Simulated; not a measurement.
# Sr2MoMgO6, PBEsol +U: a self-consistent calculation at fixed positions

Program: an electronic-structure code (development build), plane waves with its own PAW datasets. The cell matches entry 4001302 of the Crystallography Open Database, at 1.042 times its volume per atom.

## Input

Lengths are in Å, energies in eV and positions fractional. Keys for the starting density, mixing and convergence are left out.

```yaml
crystal:
  lattice:
    - [0.000375, 5.643063, 0.0]
    - [5.643611, 0.0, 0.0]
    - [2.820052, 2.820883, -4.014315]
  atoms:
    - { symbol: Sr, position: [0.2477, 0.7505, 0.5028] }
    - { symbol: Sr, position: [0.7523, 0.2495, 0.4972] }
    - { symbol: Mo, position: [0.0, 0.0, 0.0] }
    - { symbol: Mg, position: [0.5, 0.5, 0.0] }
    - { symbol: O, position: [0.25133, 0.23293, 0.51034] }
    - { symbol: O, position: [0.74867, 0.76707, 0.48966] }
    - { symbol: O, position: [0.20984, 0.26875, 0.009] }
    - { symbol: O, position: [0.79016, 0.73125, 0.991] }
    - { symbol: O, position: [0.27428, 0.78411, 0.98446] }
    - { symbol: O, position: [0.72572, 0.21589, 0.01554] }
kpoints:
  mp_grid: { grid: [4, 4, 5], shift: [0.5, 0.5, 0.0] }
magnetization:
  spin_polarized: true
scf:
  occupations: { method: fermi_dirac }
hamiltonian:
  pseudopotentials: { kind: paw }
  xc: pbesol
  hubbard:
    projectors: all-electron-ortho-atomic
    sites: [{ species: Mo, l: d, u: 2.64, j: 0.86 }]
    double_counting: amf
basis:
  ecutwfc: 420
```

## Result

- Free energy: -17170.5482 eV per cell, -1717.0548 eV per atom (its zero depends on the PAW datasets)
- Energy extrapolated to zero smearing: -17170.5482 eV per cell
- Valence electrons: 80
- k-points at the start of the run: 40
- Spin: collinear, with every site's spin moment under 0.01 μB

Electrons near each atom are the smooth valence density's integral over a sphere (radii in Å: Sr 1.40, Mo 1.40, Mg 1.40, O 0.95). The spheres may overlap, only waves up to 11 Å⁻¹ are summed, and the values aren't ionic charges.

| Atom | Electrons |
|---|---|
| Sr 1 | 8.02 |
| Sr 2 | 8.02 |
| Mo 3 | 13.39 |
| Mg 4 | 9.86 |
| O 5 | 5.68 |
| O 6 | 5.68 |
| O 7 | 5.68 |
| O 8 | 5.68 |
| O 9 | 5.68 |
| O 10 | 5.68 |

Eigenvalues of the Hubbard occupation matrices (spin up; spin down):

- Mo 3 4d: 0.41 0.41 0.41 0.42 0.42; 0.41 0.41 0.41 0.42 0.42

Long-wave Fourier components of the smooth valence density, as the integral over the cell of the density times exp(-iG·r), in electrons:

| h k l | d, Å | Re | Im |
|---|---|---|---|
| 0 1 0 | 4.618 | 4.22 | 0.00 |
| 1 0 0 | 4.617 | 3.14 | 0.00 |
| 1 0 1 | 4.616 | 4.34 | 0.00 |
| 0 1 1 | 4.616 | 0.61 | 0.00 |
| 0 0 1 | 4.014 | 15.5 | 0.00 |
| 1 1 1 | 3.991 | 15.1 | 0.00 |
| 1 -1 0 | 3.990 | 14.7 | 0.00 |
| 1 1 0 | 2.831 | 13.4 | 0.00 |
| 1 -1 1 | 2.830 | 13.7 | 0.00 |
| 1 -1 -1 | 2.830 | 13.1 | 0.00 |
| 1 1 2 | 2.829 | 13.7 | 0.00 |
| 0 2 1 | 2.822 | 14.6 | 0.00 |
| 2 0 1 | 2.821 | 14.9 | 0.00 |
| 1 0 -1 | 2.418 | -0.87 | 0.00 |

This state isn't known to be the ground state.
